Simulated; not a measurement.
# Rb2O2Co, ωPBEh: a self-consistent calculation at fixed positions

Program: an electronic-structure code (development build), plane waves with its own PAW datasets. The cell is a known structure type with other elements put in, at an estimated volume. It was generated, and needn't be a real material.

## Input

Lengths are in Å, energies in eV and positions fractional. Keys for the starting density, mixing and convergence are left out.

```yaml
crystal:
  lattice:
    - [0.0, 4.15954672, 0.0]
    - [4.15954672, 0.0, 0.0]
    - [2.07977386, 2.07977386, -6.56281921]
  atoms:
    - { symbol: Rb, position: [0.3451, 0.3451, 0.3098], spin: 0.0 }
    - { symbol: Rb, position: [0.6549, 0.6549, 0.6902], spin: 0.0 }
    - { symbol: O, position: [0.1273, 0.1273, 0.7454], spin: 0.0 }
    - { symbol: O, position: [0.8727, 0.8727, 0.2546], spin: 0.0 }
    - { symbol: Co, position: [0.0, 0.0, 0.0], spin: 3.0 }
kpoints:
  mp_grid: { grid: [5, 5, 3], shift: [0, 0, 0] }
magnetization:
  spin_polarized: true
scf:
  occupations: { method: fermi_dirac }
hamiltonian:
  pseudopotentials: { kind: paw }
  xc: wpbeh
basis:
  ecutwfc: 420
```

## Result

- Free energy: -12799.2621 eV per cell, -2559.8524 eV per atom (its zero depends on the PAW datasets)
- Energy extrapolated to zero smearing: -12799.2621 eV per cell
- Valence electrons: 47
- k-points at the start of the run: 24
- Spin: collinear
- Total spin moment of the cell: about 3.0 μB

Electrons near each atom are the smooth valence density's integral over a sphere (radii in Å: Rb 1.40, O 0.95, Co 1.39). The spheres may overlap, only waves up to 11 Å⁻¹ are summed, and the values aren't ionic charges. The spin moments are the program's own, from other spheres that don't overlap.

| Atom | Electrons | Spin moment, μB |
|---|---|---|
| Rb 1 | 7.46 | 0.00 |
| Rb 2 | 7.46 | 0.00 |
| O 3 | 5.72 | 0.22 |
| O 4 | 5.72 | 0.22 |
| Co 5 | 17.71 | 2.26 |

Long-wave Fourier components of the smooth valence density, as its integral over the cell times exp(-iG·r), in electrons:

| h k l | d, Å | Re | Im |
|---|---|---|---|
| 0 0 1 | 6.563 | 9.93 | 0.00 |
| 0 1 0 | 3.965 | 15.0 | 0.00 |
| 0 1 1 | 3.965 | 15.0 | 0.00 |
| 1 0 0 | 3.965 | 15.0 | 0.00 |
| 1 0 1 | 3.965 | 15.0 | 0.00 |
| 0 0 2 | 3.281 | -3.68 | 0.00 |
| 0 1 -1 | 3.015 | 13.9 | 0.00 |
| 1 0 -1 | 3.015 | 13.9 | 0.00 |
| 0 1 2 | 3.015 | 13.9 | 0.00 |
| 1 0 2 | 3.015 | 13.9 | 0.00 |
| 1 -1 0 | 2.941 | 29.4 | 0.00 |
| 1 1 1 | 2.941 | 29.4 | 0.00 |
| 1 1 0 | 2.684 | 8.73 | 0.00 |
| 1 1 2 | 2.684 | 8.73 | 0.00 |

This state isn't known to be the ground state. A hybrid can settle in a wrong state on a partly filled d or f shell, so these values are doubtful.
